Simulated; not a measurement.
# Dy2Cl4, r2SCAN +U: a self-consistent calculation at fixed positions

Program: an electronic-structure code (development build), plane waves with its own PAW datasets. The cell is a known structure type with other elements put in, at an estimated volume. It was generated, and needn't be a real material.

## Input

Lengths are in Å, energies in eV and positions fractional. Keys for the starting density, mixing and convergence are left out.

```yaml
crystal:
  lattice:
    - [3.39952282, 3.39952282, 0.0]
    - [-3.39952282, 3.39952282, 0.0]
    - [0.0, 0.0, 6.79904565]
  atoms:
    - { symbol: Dy, position: [0.0, 0.0, 0.0], spin: 4.0 }
    - { symbol: Dy, position: [0.5, 0.5, 0.5], spin: -4.0 }
    - { symbol: Cl, position: [0.5, 0.0, 0.25] }
    - { symbol: Cl, position: [0.0, 0.5, 0.75] }
    - { symbol: Cl, position: [0.5, 0.0, 0.75] }
    - { symbol: Cl, position: [0.0, 0.5, 0.25] }
kpoints:
  mp_grid: { grid: [4, 4, 3], shift: [0.5, 0.5, 0.0] }
magnetization:
  spin_polarized: true
scf:
  occupations: { method: fermi_dirac }
hamiltonian:
  pseudopotentials: { kind: paw }
  xc: r2scan
  hubbard:
    projectors: all-electron-ortho-atomic
    sites: [{ species: Dy, l: f, u_eff: 5.68 }]
basis:
  ecutwfc: 500
```

## Result

- Free energy: -25585.2557 eV per cell, -4264.2093 eV per atom (its zero depends on the PAW datasets)
- Energy extrapolated to zero smearing: -25585.2557 eV per cell
- Valence electrons: 68
- k-points at the start of the run: 24 (the crystal's symmetry wasn't imposed)
- Spin: collinear
- Total spin moment of the cell: about 0.0 μB

Electrons near each atom are the smooth valence density's integral over a sphere (radii in Å: Dy 1.40, Cl 1.28). The spheres may overlap, only waves up to 11 Å⁻¹ are summed, and the values aren't ionic charges. The spin moments are the program's own, from other spheres that don't overlap.

| Atom | Electrons | Spin moment, μB |
|---|---|---|
| Dy 1 | 17.88 | 4.00 |
| Dy 2 | 17.88 | -4.00 |
| Cl 3 | 6.29 | 0.00 |
| Cl 4 | 6.29 | 0.00 |
| Cl 5 | 6.29 | 0.00 |
| Cl 6 | 6.29 | 0.00 |

Long-wave Fourier components of the smooth valence density, as the integral over the cell of the density times exp(-iG·r), in electrons:

| h k l | d, Å | Re | Im |
|---|---|---|---|
| 0 1 1 | 3.925 | 29.8 | 0.00 |
| 0 1 -1 | 3.925 | 29.8 | 0.00 |
| 1 0 1 | 3.925 | 29.8 | 0.00 |
| 1 0 -1 | 3.925 | 29.8 | 0.00 |
| 0 0 2 | 3.400 | 11.0 | 0.00 |
| 1 1 0 | 3.400 | 11.0 | 0.00 |
| 1 -1 0 | 3.400 | 11.0 | 0.00 |
| 1 1 2 | 2.404 | 31.1 | 0.00 |
| 1 1 -2 | 2.404 | 31.1 | 0.00 |
| 1 -1 2 | 2.404 | 31.1 | 0.00 |
| 1 -1 -2 | 2.404 | 31.1 | 0.00 |
| 0 2 0 | 2.404 | 31.1 | 0.00 |
| 2 0 0 | 2.404 | 31.1 | 0.00 |
| 0 1 3 | 2.050 | 18.3 | 0.00 |

This state isn't known to be the ground state. An open f shell has many self-consistent states, and a run often ends in a higher one.
